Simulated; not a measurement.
# O2Na5SNi, PBE +U: a self-consistent calculation at fixed positions

Program: an electronic-structure code (development build), plane waves with its own PAW datasets. The cell is strained, with displaced atoms. It was generated, and needn't be a real material.

## Input

Lengths are in Å, energies in eV and positions fractional. Keys for the starting density, mixing and convergence are left out.

```yaml
crystal:
  lattice:
    - [4.485581, 0.029183, 0.028455]
    - [0.029183, 4.628656, 0.090884]
    - [0.05056, 0.161488, 8.23544]
  atoms:
    - { symbol: O, position: [0.006835, 0.003294, 0.213217] }
    - { symbol: O, position: [0.006666, 0.00734, 0.770305] }
    - { symbol: Na, position: [0.982542, 0.504468, 0.25316] }
    - { symbol: Na, position: [0.501914, 0.985419, 0.255485] }
    - { symbol: Na, position: [0.983738, 0.499509, 0.733379] }
    - { symbol: Na, position: [0.516047, 0.042125, 0.731114] }
    - { symbol: S, position: [0.49006, 0.481009, 0.487849] }
    - { symbol: Na, position: [0.989556, 0.995686, 0.503043] }
    - { symbol: Ni, position: [0.000401, 0.99602, 0.99974] }
kpoints:
  mp_grid: { grid: [4, 4, 3], shift: [0.5, 0.5, 0.5] }
magnetization:
  spin_polarized: true
scf:
  occupations: { method: fermi_dirac, width: 0.0642 }
hamiltonian:
  pseudopotentials: { kind: paw }
  xc: pbe
  hubbard:
    projectors: all-electron-ortho-atomic
    sites: [{ species: Ni, l: d, u_eff: 5.6 }]
    double_counting: amf
basis:
  ecutwfc: 420
```

## Result

- Free energy: -15314.8651 eV per cell, -1701.6517 eV per atom (its zero depends on the PAW datasets)
- Energy extrapolated to zero smearing: -15314.8651 eV per cell
- Valence electrons: 81
- k-points at the start of the run: 24
- Spin: collinear
- Total spin moment of the cell: about 1.0 μB

Electrons near each atom are the smooth valence density's integral over a sphere (radii in Å: O 0.95, Na 1.40, S 1.32, Ni 1.38). The spheres may overlap, only waves up to 11 Å⁻¹ are summed, and the values aren't ionic charges. The spin moments are the program's own, from other spheres that don't overlap.

| Atom | Electrons | Spin moment, μB |
|---|---|---|
| O 1 | 5.69 | 0.03 |
| O 2 | 5.65 | 0.03 |
| Na 3 | 8.38 | 0.00 |
| Na 4 | 8.43 | 0.00 |
| Na 5 | 8.37 | 0.00 |
| Na 6 | 8.44 | 0.00 |
| S 7 | 5.27 | 0.00 |
| Na 8 | 8.38 | 0.00 |
| Ni 9 | 17.94 | 0.74 |

Eigenvalues of the Hubbard occupation matrices (spin up; spin down):

- Ni 9 3d: 0.70 0.99 0.99 1.00 1.00; 0.07 0.79 0.99 0.99 1.00

Long-wave Fourier components of the smooth valence density, as its integral over the cell times exp(-iG·r), in electrons:

| h k l | d, Å | Re | Im |
|---|---|---|---|
| 0 0 1 | 8.230 | 2.93 | -0.23 |
| 0 1 0 | 4.626 | 29.7 | -1.42 |
| 1 0 0 | 4.485 | 29.8 | 2.18 |
| 0 0 2 | 4.115 | -12.6 | -3.14 |
| 0 1 1 | 4.101 | 16.5 | 1.19 |
| 0 1 -1 | 3.967 | 10.5 | 0.47 |
| 1 0 1 | 3.958 | 13.2 | 0.10 |
| 1 0 -1 | 3.918 | 14.3 | -1.16 |
| 1 1 0 | 3.240 | 6.29 | 1.41 |
| 1 -1 0 | 3.200 | 6.11 | -2.39 |
| 0 1 2 | 3.136 | 8.74 | -0.08 |
| 1 1 1 | 3.053 | 4.90 | -0.56 |
| 1 0 2 | 3.051 | 9.16 | -3.07 |
| 0 1 -2 | 3.017 | 9.64 | 2.87 |

This state isn't known to be the ground state.
